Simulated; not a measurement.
# AuLiSr4O8, PBE: a self-consistent calculation at fixed positions

Program: an electronic-structure code (development build), plane waves with its own PAW datasets. The cell is a slab in vacuum. It was generated, and needn't be a real material.

## Input

Lengths are in Å, energies in eV and positions fractional. Keys for the starting density, mixing and convergence are left out.

```yaml
crystal:
  lattice:
    - [14.814146, 0.0, 0.0]
    - [-0.120301, 5.766355, 0.0]
    - [0.0, 0.0, 18.7023378]
  atoms:
    - { symbol: Au, position: [0.624192, 0.394012, 0.54062025] }
    - { symbol: Li, position: [0.123167, 0.378308, 0.54362214] }
    - { symbol: Sr, position: [0.241201, 0.861147, 0.53467173] }
    - { symbol: Sr, position: [0.737452, 0.886895, 0.54551136] }
    - { symbol: Sr, position: [0.013402, 0.866719, 0.53526105] }
    - { symbol: Sr, position: [0.510963, 0.893854, 0.54462737] }
    - { symbol: O, position: [0.967132, 0.38918, 0.54033096] }
    - { symbol: O, position: [0.266218, 0.382696, 0.53872412] }
    - { symbol: O, position: [0.881339, 0.385431, 0.54358454] }
    - { symbol: O, position: [0.353556, 0.356066, 0.53459192] }
    - { symbol: O, position: [0.114465, 0.117773, 0.45480555] }
    - { symbol: O, position: [0.124668, 0.630328, 0.45448864] }
    - { symbol: O, position: [0.620638, 0.138873, 0.46548635] }
    - { symbol: O, position: [0.614032, 0.597321, 0.46716072] }
kpoints:
  mp_grid: { grid: [2, 3, 1], shift: [0.0, 0.5, 0.0] }
magnetization:
  spin_polarized: false
scf:
  occupations: { method: methfessel_paxton, width: 0.2329 }
  lower_state_search: "off"
hamiltonian:
  pseudopotentials: { kind: paw }
  xc: pbe
efield:
  axis: 3
  dipole_correction: true
basis:
  ecutwfc: 420
```

## Result

- Free energy: -32055.6494 eV per cell, -2289.6892 eV per atom (its zero depends on the PAW datasets)
- Energy extrapolated to zero smearing: -32055.6475 eV per cell
- Valence electrons: 110
- k-points at the start of the run: 4
- Spin: not polarised

Electrons near each atom are the smooth valence density's integral over a sphere (radii in Å: Au 1.40, Li 1.40, Sr 1.40, O 0.95). The spheres may overlap, only waves up to 11 Å⁻¹ are summed, and the values aren't ionic charges.

| Atom | Electrons |
|---|---|
| Au 1 | 18.19 |
| Li 2 | 2.71 |
| Sr 3 | 7.97 |
| Sr 4 | 7.94 |
| Sr 5 | 8.01 |
| Sr 6 | 7.98 |
| O 7 | 5.88 |
| O 8 | 5.81 |
| O 9 | 5.85 |
| O 10 | 5.77 |
| O 11 | 5.32 |
| O 12 | 5.33 |
| O 13 | 5.46 |
| O 14 | 5.58 |

Long-wave Fourier components of the smooth valence density, as its integral over the cell times exp(-iG·r), in electrons:

| h k l | d, Å | Re | Im |
|---|---|---|---|
| 0 0 1 | 18.702 | -105 | 14.7 |
| 1 0 0 | 14.811 | -5.50 | 5.36 |
| 1 0 1 | 11.611 | 2.24 | -7.35 |
| 1 0 -1 | 11.611 | 8.30 | -2.59 |
| 0 0 2 | 9.351 | 90.3 | -26.7 |
| 1 0 2 | 7.907 | 0.68 | 8.11 |
| 1 0 -2 | 7.907 | -10.0 | -0.27 |
| 2 0 0 | 7.405 | 0.72 | -34.1 |
| 2 0 1 | 6.885 | -3.80 | 31.8 |
| 2 0 -1 | 6.885 | 2.46 | 33.1 |
| 0 0 3 | 6.234 | -69.8 | 34.5 |
| 2 0 2 | 5.806 | 6.75 | -26.6 |
| 2 0 -2 | 5.806 | -5.68 | -29.1 |
| 0 1 0 | 5.766 | -10.4 | -7.55 |

This state isn't known to be the ground state.
